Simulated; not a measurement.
# GeAg2Se4BaTe, r2SCAN: a self-consistent calculation at fixed positions

Program: an electronic-structure code (development build), plane waves with its own PAW datasets. The cell is a crystal's, with a point defect. It was generated, and needn't be a real material.

## Input

Lengths are in Å, energies in eV and positions fractional. Keys for the starting density, mixing and convergence are left out.

```yaml
crystal:
  lattice:
    - [-3.628792, 3.638239, 4.253226]
    - [3.631039, -3.679551, 4.290325]
    - [3.609359, 3.660118, -4.288411]
  atoms:
    - { symbol: Ge, position: [0.518678, 0.488322, 0.983515] }
    - { symbol: Ag, position: [0.766358, 0.241173, 0.49842] }
    - { symbol: Ag, position: [0.244191, 0.738446, 0.515402] }
    - { symbol: Se, position: [0.519006, 0.553704, 0.378625] }
    - { symbol: Se, position: [0.443996, 0.826665, 0.962223] }
    - { symbol: Se, position: [0.154156, 0.165455, 0.64067] }
    - { symbol: Se, position: [0.865182, 0.496844, 0.001504] }
    - { symbol: Ba, position: [0.027148, 0.025482, 0.002906] }
    - { symbol: Te, position: [0.23052, 0.620212, 0.094573] }
kpoints:
  mp_grid: { grid: [3, 3, 4], shift: [0.5, 0.0, 0.0] }
magnetization:
  spin_polarized: false
scf:
  occupations: { method: cold, width: 0.0108 }
  lower_state_search: "off"
hamiltonian:
  pseudopotentials: { kind: paw }
  xc: r2scan
total_charge: 1
basis:
  ecutwfc: 500
```

## Result

- Free energy: -54389.8423 eV per cell, -6043.3158 eV per atom (its zero depends on the PAW datasets)
- Energy extrapolated to zero smearing: -54389.8423 eV per cell
- Valence electrons: 141
- k-points at the start of the run: 19
- Spin: not polarised

Electrons near each atom are the smooth valence density's integral over a sphere (radii in Å: Ge 1.40, Ag 1.40, Se 1.40, Ba 1.40, Te 1.40). The spheres may overlap, only waves up to 11 Å⁻¹ are summed, and the values aren't ionic charges.

| Atom | Electrons |
|---|---|
| Ge 1 | 13.36 |
| Ag 2 | 17.91 |
| Ag 3 | 18.15 |
| Se 4 | 15.24 |
| Se 5 | 15.25 |
| Se 6 | 15.14 |
| Se 7 | 15.61 |
| Ba 8 | 7.29 |
| Te 9 | 14.85 |

Long-wave Fourier components of the smooth valence density, as its integral over the cell times exp(-iG·r), in electrons:

| h k l | d, Å | Re | Im |
|---|---|---|---|
| 0 1 -1 | 5.576 | -28.9 | 1.58 |
| 0 1 0 | 5.525 | -28.9 | 11.7 |
| 1 0 0 | 5.523 | -11.4 | -17.3 |
| 1 0 -1 | 5.522 | -10.4 | -9.06 |
| 1 -1 0 | 5.154 | -16.3 | 12.2 |
| 0 0 1 | 5.126 | 4.93 | -0.41 |
| 1 1 -1 | 4.272 | -36.6 | 8.16 |
| 1 -1 1 | 3.649 | 6.06 | 1.04 |
| 1 -1 -1 | 3.620 | -0.09 | -6.15 |
| 0 2 -1 | 3.300 | 48.0 | 29.3 |
| 1 1 -2 | 3.292 | 27.1 | -23.7 |
| 2 0 -1 | 3.277 | 29.6 | 23.6 |
| 1 1 0 | 3.271 | 42.9 | -28.5 |
| 1 -2 1 | 3.059 | 2.05 | 24.5 |

This state isn't known to be the ground state.
